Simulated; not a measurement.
# K4Cl4, a composed functional: a self-consistent calculation at fixed positions

Program: an electronic-structure code (development build), plane waves with its own PAW datasets. The cell is strained, with displaced atoms. It was generated, and needn't be a real material.

## Input

Lengths are in Å, energies in eV and positions fractional. Keys for the starting density, mixing and convergence are left out.

```yaml
crystal:
  lattice:
    - [3.839088, 3.681426, -3.729283]
    - [-3.806584, 3.647577, 3.727938]
    - [3.755613, 0.01558, 3.661387]
  atoms:
    - { symbol: K, position: [0.013279, 0.952062, 0.021656] }
    - { symbol: K, position: [0.467307, 0.429734, 0.949999] }
    - { symbol: K, position: [0.737215, 0.217235, 0.479763] }
    - { symbol: K, position: [0.267426, 0.796145, 0.478368] }
    - { symbol: Cl, position: [0.169046, 0.22762, 0.447443] }
    - { symbol: Cl, position: [0.717654, 0.77596, 0.427974] }
    - { symbol: Cl, position: [0.508476, 0.005675, 0.053437] }
    - { symbol: Cl, position: [0.989447, 0.484263, 0.929761] }
kpoints:
  mp_grid: { grid: [2, 2, 2], shift: [0, 0, 0] }
magnetization:
  spin_polarized: false
scf:
  occupations: { method: fermi_dirac }
hamiltonian:
  pseudopotentials: { kind: paw }
  xc:
    exchange: pbe
    correlation: pbe
    exx: { coeff: 0.195, omega: 0.128 }
basis:
  ecutwfc: 420
```

## Result

The hybrid ran on the mesh above. Its free energy and density were then corrected to a 3×3×4 mesh, by adding the change that a PBE run showed between the two meshes.

- Free energy: -10488.0887 eV per cell, -1311.0111 eV per atom (its zero depends on the PAW datasets)
- Valence electrons: 64
- k-points at the start of the run: 8
- Spin: not polarised

Electrons near each atom are the smooth valence density's integral over a sphere (radii in Å: K 1.40, Cl 1.28). The spheres may overlap, only waves up to 11 Å⁻¹ are summed, and the values aren't ionic charges.

| Atom | Electrons |
|---|---|
| K 1 | 7.89 |
| K 2 | 7.83 |
| K 3 | 7.91 |
| K 4 | 7.87 |
| Cl 5 | 6.29 |
| Cl 6 | 6.29 |
| Cl 7 | 6.31 |
| Cl 8 | 6.25 |

Long-wave Fourier components of the smooth valence density, as its integral over the cell times exp(-iG·r), in electrons:

| h k l | d, Å | Re | Im |
|---|---|---|---|
| 1 0 0 | 6.060 | 0.50 | -0.72 |
| 0 1 0 | 6.024 | 5.89 | -1.96 |
| 1 -1 0 | 5.338 | -1.33 | -0.27 |
| 0 0 1 | 5.243 | -0.28 | -4.50 |
| 1 0 1 | 4.003 | 0.88 | -0.67 |
| 0 1 -1 | 3.974 | -5.39 | 6.30 |
| 0 1 1 | 3.937 | -1.85 | -8.10 |
| 1 0 -1 | 3.928 | -0.93 | -2.32 |
| 1 -1 1 | 3.789 | 7.39 | -7.42 |
| 1 -1 -1 | 3.695 | 4.84 | -4.92 |
| 1 1 0 | 3.664 | 4.32 | 0.91 |
| 2 -1 0 | 3.209 | -0.28 | -1.90 |
| 1 -2 0 | 3.193 | -3.11 | -0.51 |
| 2 0 0 | 3.030 | 1.63 | -2.93 |

This state isn't known to be the ground state.
